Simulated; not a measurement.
# SrFeO2, r2SCAN: a self-consistent calculation at fixed positions

Program: an electronic-structure code (development build), plane waves with its own PAW datasets. The cell is strained, with displaced atoms. It was generated, and needn't be a real material.

## Input

Lengths are in Å, energies in eV and positions fractional. Keys for the starting density, mixing and convergence are left out.

```yaml
crystal:
  lattice:
    - [3.946246, 0.009574, 0.004911]
    - [0.009574, 3.949145, 0.010347]
    - [0.004276, 0.009008, 3.425656]
  atoms:
    - { symbol: Sr, position: [0.491366, 0.505505, 0.525151] }
    - { symbol: Fe, position: [0.024133, 0.997909, 0.970219] }
    - { symbol: O, position: [0.522243, 0.919313, 0.966956] }
    - { symbol: O, position: [0.966873, 0.465583, 0.068511] }
kpoints:
  mp_grid: { grid: [5, 5, 5], shift: [0.0, 0.5, 0.0] }
magnetization:
  spin_polarized: true
scf:
  occupations: { method: methfessel_paxton, width: 0.0499 }
hamiltonian:
  pseudopotentials: { kind: paw }
  xc: r2scan
basis:
  ecutwfc: 500
```

## Result

- Free energy: -9181.1118 eV per cell, -2295.2779 eV per atom (its zero depends on the PAW datasets)
- Energy extrapolated to zero smearing: -9181.1118 eV per cell
- Valence electrons: 38
- k-points at the start of the run: 63
- Spin: collinear
- Total spin moment of the cell: about 4.0 μB

Electrons near each atom are the smooth valence density's integral over a sphere (radii in Å: Sr 1.40, Fe 1.40, O 0.95). The spheres may overlap, only waves up to 11 Å⁻¹ are summed, and the values aren't ionic charges. The spin moments are the program's own, from other spheres that don't overlap.

| Atom | Electrons | Spin moment, μB |
|---|---|---|
| Sr 1 | 8.24 | 0.00 |
| Fe 2 | 15.75 | 3.28 |
| O 3 | 5.76 | 0.17 |
| O 4 | 5.74 | 0.20 |

Long-wave Fourier components of the smooth valence density, as the integral over the cell of the density times exp(-iG·r), in electrons:

| h k l | d, Å | Re | Im |
|---|---|---|---|
| 0 1 0 | 3.949 | 6.11 | 1.77 |
| 1 0 0 | 3.946 | 6.45 | -0.47 |
| 0 0 1 | 3.426 | 15.7 | 2.04 |
| 1 1 0 | 2.798 | 7.06 | -4.81 |
| 1 -1 0 | 2.785 | 7.17 | 1.26 |
| 0 1 1 | 2.594 | 13.0 | 4.89 |
| 1 0 1 | 2.590 | 14.0 | -1.22 |
| 1 0 -1 | 2.584 | 12.8 | 1.21 |
| 0 1 -1 | 2.581 | 14.5 | -2.57 |
| 1 1 1 | 2.173 | 0.03 | -1.04 |
| 1 -1 -1 | 2.163 | 0.47 | -2.61 |
| 1 1 -1 | 2.161 | 0.23 | -6.48 |
| 1 -1 1 | 2.159 | 0.10 | 3.26 |
| 0 2 0 | 1.974 | 15.0 | 3.88 |

This state isn't known to be the ground state.
